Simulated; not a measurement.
# SnCs2Cl6, a composed functional: a self-consistent calculation at fixed positions

Program: an electronic-structure code (development build), plane waves with its own PAW datasets. The cell is a known structure type with other elements put in, then strained and with its atoms displaced. It was generated, and needn't be a real material.

## Input

Lengths are in Å, energies in eV and positions fractional. Keys for the starting density, mixing and convergence are left out.

```yaml
crystal:
  lattice:
    - [0.032268, 5.039701, 5.026858]
    - [5.037868, 0.020826, 5.038299]
    - [5.049241, 5.062516, 0.009453]
  atoms:
    - { symbol: Sn, position: [0.026413, 0.975116, 0.007416] }
    - { symbol: Cs, position: [0.245734, 0.265466, 0.245773] }
    - { symbol: Cs, position: [0.755841, 0.765183, 0.735807] }
    - { symbol: Cl, position: [0.7373, 0.241767, 0.263005] }
    - { symbol: Cl, position: [0.23529, 0.771954, 0.224289] }
    - { symbol: Cl, position: [0.236221, 0.760172, 0.770143] }
    - { symbol: Cl, position: [0.741057, 0.247702, 0.750723] }
    - { symbol: Cl, position: [0.235176, 0.24749, 0.763264] }
    - { symbol: Cl, position: [0.747875, 0.786125, 0.247064] }
kpoints:
  mp_grid: { grid: [3, 3, 3], shift: [0.0, 0.0, 0.5] }
magnetization:
  spin_polarized: false
scf:
  occupations: { method: methfessel_paxton, width: 0.011 }
  lower_state_search: "off"
hamiltonian:
  pseudopotentials: { kind: paw }
  xc: { exchange: slater, correlation: lda }
basis:
  ecutwfc: 420
```

## Result

- Free energy: -23166.5801 eV per cell, -2574.0645 eV per atom (its zero depends on the PAW datasets)
- Energy extrapolated to zero smearing: -23166.5801 eV per cell
- Valence electrons: 74
- k-points at the start of the run: 14
- Spin: not polarised

Electrons near each atom are the smooth valence density's integral over a sphere (radii in Å: Sn 1.40, Cs 1.40, Cl 1.28). The spheres may overlap, only waves up to 11 Å⁻¹ are summed, and the values aren't ionic charges.

| Atom | Electrons |
|---|---|
| Sn 1 | 12.59 |
| Cs 2 | 6.68 |
| Cs 3 | 6.68 |
| Cl 4 | 6.16 |
| Cl 5 | 6.35 |
| Cl 6 | 6.26 |
| Cl 7 | 6.14 |
| Cl 8 | 6.19 |
| Cl 9 | 6.22 |

Long-wave Fourier components of the smooth valence density, as the integral over the cell of the density times exp(-iG·r), in electrons:

| h k l | d, Å | Re | Im |
|---|---|---|---|
| 1 1 1 | 5.835 | 14.1 | -0.71 |
| 0 0 1 | 5.820 | 13.0 | -0.50 |
| 0 1 0 | 5.802 | 14.4 | 1.37 |
| 1 0 0 | 5.785 | 12.5 | -1.63 |
| 1 0 1 | 5.041 | 10.2 | -4.64 |
| 1 1 0 | 5.028 | 10.5 | 2.64 |
| 0 1 1 | 5.027 | 10.2 | 1.56 |
| 1 1 2 | 3.575 | 8.66 | -2.16 |
| 1 2 1 | 3.562 | 8.85 | 1.93 |
| 0 1 -1 | 3.560 | 8.52 | 3.28 |
| 2 1 1 | 3.559 | 8.43 | -3.11 |
| 1 0 -1 | 3.548 | 8.54 | -3.98 |
| 1 -1 0 | 3.544 | 7.95 | -2.80 |
| 2 1 2 | 3.046 | 8.35 | -2.52 |

This state isn't known to be the ground state.
